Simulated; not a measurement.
# ReO6MgSr2, r2SCAN: a self-consistent calculation at fixed positions

Program: an electronic-structure code (development build), plane waves with its own PAW datasets. The cell matches entry 1532707 of the Crystallography Open Database, at 1.022 times its volume per atom.

## Input

Lengths are in Å, energies in eV and positions fractional. Keys for the starting density, mixing and convergence are left out.

```yaml
crystal:
  lattice:
    - [0.0, 5.611022, 0.0]
    - [5.611022, 0.0, 0.0]
    - [2.805511, 2.805511, -3.990202]
  atoms:
    - { symbol: Re, position: [0.0, 0.0, 0.0] }
    - { symbol: O, position: [0.2466, 0.2466, 0.0] }
    - { symbol: O, position: [0.2466, 0.7534, 0.0] }
    - { symbol: O, position: [0.7534, 0.7534, 0.0] }
    - { symbol: O, position: [0.7534, 0.2466, 0.0] }
    - { symbol: Mg, position: [0.5, 0.5, 0.0] }
    - { symbol: O, position: [0.2471, 0.2471, 0.5058] }
    - { symbol: O, position: [0.7529, 0.7529, 0.4942] }
    - { symbol: Sr, position: [0.75, 0.25, 0.5] }
    - { symbol: Sr, position: [0.25, 0.75, 0.5] }
kpoints:
  mp_grid: { grid: [4, 4, 5], shift: [0.5, 0.5, 0.5] }
magnetization:
  spin_polarized: false
scf:
  occupations: { method: gaussian, width: 0.0116 }
  lower_state_search: "off"
hamiltonian:
  pseudopotentials: { kind: paw }
  xc: r2scan
basis:
  ecutwfc: 500
```

## Result

- Free energy: -23340.1546 eV per cell, -2334.0155 eV per atom (its zero depends on the PAW datasets)
- Energy extrapolated to zero smearing: -23340.1545 eV per cell
- Valence electrons: 81
- k-points at the start of the run: 26
- Spin: not polarised

Electrons near each atom are the smooth valence density's integral over a sphere (radii in Å: Re 1.40, O 0.95, Mg 1.40, Sr 1.40). The spheres may overlap, only waves up to 11 Å⁻¹ are summed, and the values aren't ionic charges.

| Atom | Electrons |
|---|---|
| Re 1 | 14.32 |
| O 2 | 5.75 |
| O 3 | 5.75 |
| O 4 | 5.75 |
| O 5 | 5.75 |
| Mg 6 | 10.03 |
| O 7 | 5.74 |
| O 8 | 5.74 |
| Sr 9 | 8.00 |
| Sr 10 | 8.00 |

Long-wave Fourier components of the smooth valence density, as the integral over the cell of the density times exp(-iG·r), in electrons:

| h k l | d, Å | Re | Im |
|---|---|---|---|
| 0 1 0 | 4.590 | 3.36 | 0.00 |
| 0 1 1 | 4.590 | 3.36 | 0.00 |
| 1 0 0 | 4.590 | 3.36 | 0.00 |
| 1 0 1 | 4.590 | 3.36 | 0.00 |
| 0 0 1 | 3.990 | 16.2 | 0.00 |
| 1 1 1 | 3.968 | 16.2 | 0.00 |
| 1 -1 0 | 3.968 | 16.2 | 0.00 |
| 1 1 0 | 2.813 | 14.2 | 0.00 |
| 1 1 2 | 2.813 | 14.2 | 0.00 |
| 1 -1 1 | 2.813 | 14.2 | 0.00 |
| 1 -1 -1 | 2.813 | 14.2 | 0.00 |
| 0 2 1 | 2.805 | 14.2 | 0.00 |
| 2 0 1 | 2.805 | 14.2 | 0.00 |
| 0 1 2 | 2.404 | -0.39 | 0.00 |

This state isn't known to be the ground state.
